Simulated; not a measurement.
# Ca2Si4O10, revPBE: a self-consistent calculation at fixed positions

Program: an electronic-structure code (development build), plane waves with its own PAW datasets. The cell is disordered. It was generated, and needn't be a real material.

## Input

Lengths are in Å, energies in eV and positions fractional. Keys for the starting density, mixing and convergence are left out.

```yaml
crystal:
  lattice:
    - [6.72213, 1.003563, 0.538031]
    - [0.4564, 5.623565, -0.874454]
    - [-0.496618, -1.243782, 4.938723]
  atoms:
    - { symbol: Ca, position: [0.499462, 0.450431, 0.953391] }
    - { symbol: Ca, position: [0.210037, 0.710775, 0.515494] }
    - { symbol: Si, position: [0.762111, 0.369261, 0.378022] }
    - { symbol: Si, position: [0.286436, 0.055035, 0.050054] }
    - { symbol: Si, position: [0.54547, 0.114706, 0.361079] }
    - { symbol: Si, position: [0.950929, 0.168767, 0.908522] }
    - { symbol: O, position: [0.85302, 0.707356, 0.503237] }
    - { symbol: O, position: [0.720015, 0.022506, 0.663449] }
    - { symbol: O, position: [0.254734, 0.265806, 0.537227] }
    - { symbol: O, position: [0.568719, 0.713009, 0.699576] }
    - { symbol: O, position: [0.83419, 0.842768, 0.238244] }
    - { symbol: O, position: [0.732228, 0.994712, 0.999656] }
    - { symbol: O, position: [0.604924, 0.766327, 0.39955] }
    - { symbol: O, position: [0.413418, 0.034934, 0.659241] }
    - { symbol: O, position: [0.059362, 0.329673, 0.312526] }
    - { symbol: O, position: [0.009636, 0.052584, 0.346541] }
kpoints:
  mp_grid: { grid: [3, 4, 4], shift: [0.5, 0.5, 0.0] }
magnetization:
  spin_polarized: false
scf:
  occupations: { method: cold, width: 0.0349 }
  lower_state_search: "off"
hamiltonian:
  pseudopotentials: { kind: paw }
  xc: revpbe
basis:
  ecutwfc: 420
```

## Result

- Free energy: -11846.2916 eV per cell, -740.3932 eV per atom (its zero depends on the PAW datasets)
- Energy extrapolated to zero smearing: -11846.2921 eV per cell
- Valence electrons: 96
- k-points at the start of the run: 24
- Spin: not polarised

Electrons near each atom are the smooth valence density's integral over a sphere (radii in Å: Ca 1.40, Si 1.40, O 0.95). The spheres may overlap, only waves up to 11 Å⁻¹ are summed, and the values aren't ionic charges.

| Atom | Electrons |
|---|---|
| Ca 1 | 8.60 |
| Ca 2 | 8.59 |
| Si 3 | 3.74 |
| Si 4 | 3.53 |
| Si 5 | 4.07 |
| Si 6 | 3.44 |
| O 7 | 5.58 |
| O 8 | 5.63 |
| O 9 | 5.55 |
| O 10 | 5.52 |
| O 11 | 5.44 |
| O 12 | 5.55 |
| O 13 | 5.61 |
| O 14 | 5.59 |
| O 15 | 5.68 |
| O 16 | 5.50 |

Long-wave Fourier components of the smooth valence density, as its integral over the cell times exp(-iG·r), in electrons:

| h k l | d, Å | Re | Im |
|---|---|---|---|
| 1 0 0 | 6.660 | -6.05 | 8.85 |
| 0 1 0 | 5.132 | 13.2 | 5.30 |
| 0 0 1 | 4.699 | -20.4 | -1.96 |
| 1 1 0 | 4.545 | -7.83 | 4.33 |
| 0 1 -1 | 4.442 | -0.11 | -10.9 |
| 1 1 -1 | 3.980 | 14.2 | 2.90 |
| 1 0 1 | 3.898 | -3.89 | -9.98 |
| 1 0 -1 | 3.784 | -9.23 | 23.2 |
| 1 -1 0 | 3.711 | 14.2 | 12.7 |
| 1 -1 1 | 3.464 | 5.33 | -6.78 |
| 2 0 0 | 3.330 | -1.99 | -3.67 |
| 2 1 0 | 3.102 | -6.88 | -1.40 |
| 0 1 1 | 2.938 | -3.40 | -7.79 |
| 2 1 -1 | 2.879 | -7.57 | -3.90 |

This state isn't known to be the ground state.
